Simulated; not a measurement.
# Re4Co4Si4, a composed functional: a self-consistent calculation at fixed positions

Program: an electronic-structure code (development build), plane waves with its own PAW datasets. The cell is a known structure type with other elements put in, at an estimated volume. It was generated, and needn't be a real material.

## Input

Lengths are in Å, energies in eV and positions fractional. Keys for the starting density, mixing and convergence are left out.

```yaml
crystal:
  lattice:
    - [6.212246, 0.0, 0.0]
    - [0.0, 3.542784, 0.0]
    - [0.0, 0.0, 7.208757]
  atoms:
    - { symbol: Re, position: [0.021, 0.25, 0.18] }
    - { symbol: Re, position: [0.479, 0.75, 0.68] }
    - { symbol: Re, position: [0.521, 0.25, 0.32] }
    - { symbol: Re, position: [0.979, 0.75, 0.82] }
    - { symbol: Co, position: [0.142, 0.25, 0.561] }
    - { symbol: Co, position: [0.358, 0.75, 0.061] }
    - { symbol: Co, position: [0.642, 0.25, 0.939] }
    - { symbol: Co, position: [0.858, 0.75, 0.439] }
    - { symbol: Si, position: [0.765, 0.25, 0.623] }
    - { symbol: Si, position: [0.735, 0.75, 0.123] }
    - { symbol: Si, position: [0.265, 0.25, 0.877] }
    - { symbol: Si, position: [0.235, 0.75, 0.377] }
kpoints:
  mp_grid: { grid: [3, 5, 3], shift: [0.0, 0.0, 0.0] }
magnetization:
  spin_polarized: false
scf:
  occupations: { method: tetrahedron }
  lower_state_search: "off"
hamiltonian:
  pseudopotentials: { kind: paw }
  xc: { exchange: rpbe, correlation: vwn5 }
basis:
  ecutwfc: 420
```

## Result

- Free energy: -67130.2981 eV per cell, -5594.1915 eV per atom (its zero depends on the PAW datasets)
- Valence electrons: 144
- k-points at the start of the run: 12
- Spin: not polarised

Electrons near each atom are the smooth valence density's integral over a sphere (radii in Å: Re 1.40, Co 1.39, Si 1.40). The spheres may overlap, only waves up to 11 Å⁻¹ are summed, and the values aren't ionic charges.

| Atom | Electrons |
|---|---|
| Re 1 | 13.56 |
| Re 2 | 13.56 |
| Re 3 | 13.56 |
| Re 4 | 13.56 |
| Co 5 | 17.17 |
| Co 6 | 17.17 |
| Co 7 | 17.17 |
| Co 8 | 17.17 |
| Si 9 | 4.09 |
| Si 10 | 4.09 |
| Si 11 | 4.09 |
| Si 12 | 4.09 |

Long-wave Fourier components of the smooth valence density, as its integral over the cell times exp(-iG·r), in electrons:

| h k l | d, Å | Re | Im |
|---|---|---|---|
| 1 0 1 | 4.706 | -15.9 | 0.00 |
| 1 0 -1 | 4.706 | -15.9 | 0.00 |
| 0 0 2 | 3.604 | 15.0 | 0.00 |
| 0 1 1 | 3.180 | -8.52 | 0.00 |
| 0 1 -1 | 3.180 | 8.52 | 0.00 |
| 1 0 2 | 3.118 | -26.5 | 0.00 |
| 1 0 -2 | 3.118 | 26.5 | 0.00 |
| 2 0 0 | 3.106 | 17.3 | 0.00 |
| 2 0 1 | 2.853 | 10.3 | 0.00 |
| 2 0 -1 | 2.853 | -10.3 | 0.00 |
| 1 1 1 | 2.830 | 31.0 | 0.00 |
| 1 1 -1 | 2.830 | 31.0 | 0.00 |
| 1 -1 1 | 2.830 | -31.0 | 0.00 |
| 1 -1 -1 | 2.830 | -31.0 | 0.00 |

This state isn't known to be the ground state.
